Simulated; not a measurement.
# Tb4O6, r2SCAN: a self-consistent calculation at fixed positions

Program: an electronic-structure code (development build), plane waves with its own PAW datasets. The cell is a known structure type with other elements put in, at an estimated volume. It was generated, and needn't be a real material.

## Input

Lengths are in Å, energies in eV and positions fractional. Keys for the starting density, mixing and convergence are left out.

```yaml
crystal:
  lattice:
    - [3.79041046, 0.0, 0.0]
    - [-3.79041147, 6.56518882, 0.0]
    - [0.0, 0.0, 5.90713375]
  atoms:
    - { symbol: Tb, position: [0.3333, 0.33335, 0.25] }
    - { symbol: Tb, position: [0.3333, 0.83335, 0.25] }
    - { symbol: Tb, position: [0.6667, 0.16665, 0.75] }
    - { symbol: Tb, position: [0.6667, 0.66665, 0.75] }
    - { symbol: O, position: [0.25, 0.125, 0.0] }
    - { symbol: O, position: [0.25, 0.625, 0.0] }
    - { symbol: O, position: [0.75, 0.0, 0.0] }
    - { symbol: O, position: [0.75, 0.5, 0.0] }
    - { symbol: O, position: [0.0, 0.375, 0.0] }
    - { symbol: O, position: [0.0, 0.875, 0.0] }
kpoints:
  mp_grid: { grid: [6, 3, 3], shift: [0.0, 0.5, 0.5] }
magnetization:
  spin_polarized: true
scf:
  occupations: { method: gaussian, width: 0.1535 }
hamiltonian:
  pseudopotentials: { kind: paw }
  xc: r2scan
basis:
  ecutwfc: 500
```

## Result

- Free energy: -43227.4192 eV per cell, -4322.7419 eV per atom (its zero depends on the PAW datasets)
- Energy extrapolated to zero smearing: -43227.4028 eV per cell
- Valence electrons: 112
- k-points at the start of the run: 28 (the crystal's symmetry wasn't imposed)
- Spin: collinear
- Total spin moment of the cell: about 0.0 μB

Electrons near each atom are the smooth valence density's integral over a sphere (radii in Å: Tb 1.40, O 0.95). The spheres may overlap, only waves up to 11 Å⁻¹ are summed, and the values aren't ionic charges. The spin moments are the program's own, from other spheres that don't overlap.

| Atom | Electrons | Spin moment, μB |
|---|---|---|
| Tb 1 | 17.21 | -5.75 |
| Tb 2 | 17.21 | 5.75 |
| Tb 3 | 17.21 | 5.75 |
| Tb 4 | 17.21 | -5.75 |
| O 5 | 5.85 | -0.39 |
| O 6 | 5.85 | 0.39 |
| O 7 | 5.86 | -0.40 |
| O 8 | 5.86 | 0.40 |
| O 9 | 5.86 | 0.39 |
| O 10 | 5.86 | -0.39 |

Long-wave Fourier components of the smooth valence density, as the integral over the cell of the density times exp(-iG·r), in electrons:

| h k l | d, Å | Re | Im |
|---|---|---|---|
| 0 0 1 | 5.907 | 33.3 | 0.00 |
| 0 2 0 | 3.283 | -15.5 | 0.00 |
| 1 -2 0 | 3.283 | -15.6 | 0.03 |
| 1 0 0 | 3.283 | -15.5 | 0.03 |
| 0 0 2 | 2.954 | -18.8 | 0.00 |
| 0 2 1 | 2.869 | 46.9 | 0.00 |
| 0 2 -1 | 2.869 | -30.6 | 0.00 |
| 1 -2 1 | 2.869 | 46.9 | -0.01 |
| 1 -2 -1 | 2.869 | -30.6 | -0.02 |
| 1 0 1 | 2.869 | -30.6 | -0.02 |
| 1 0 -1 | 2.869 | 46.9 | -0.01 |
| 0 2 2 | 2.196 | 23.6 | 0.00 |
| 0 2 -2 | 2.196 | 23.8 | 0.00 |
| 1 -2 2 | 2.196 | 23.6 | 0.02 |

This state isn't known to be the ground state. An open f shell has many self-consistent states, and a run often ends in a higher one.
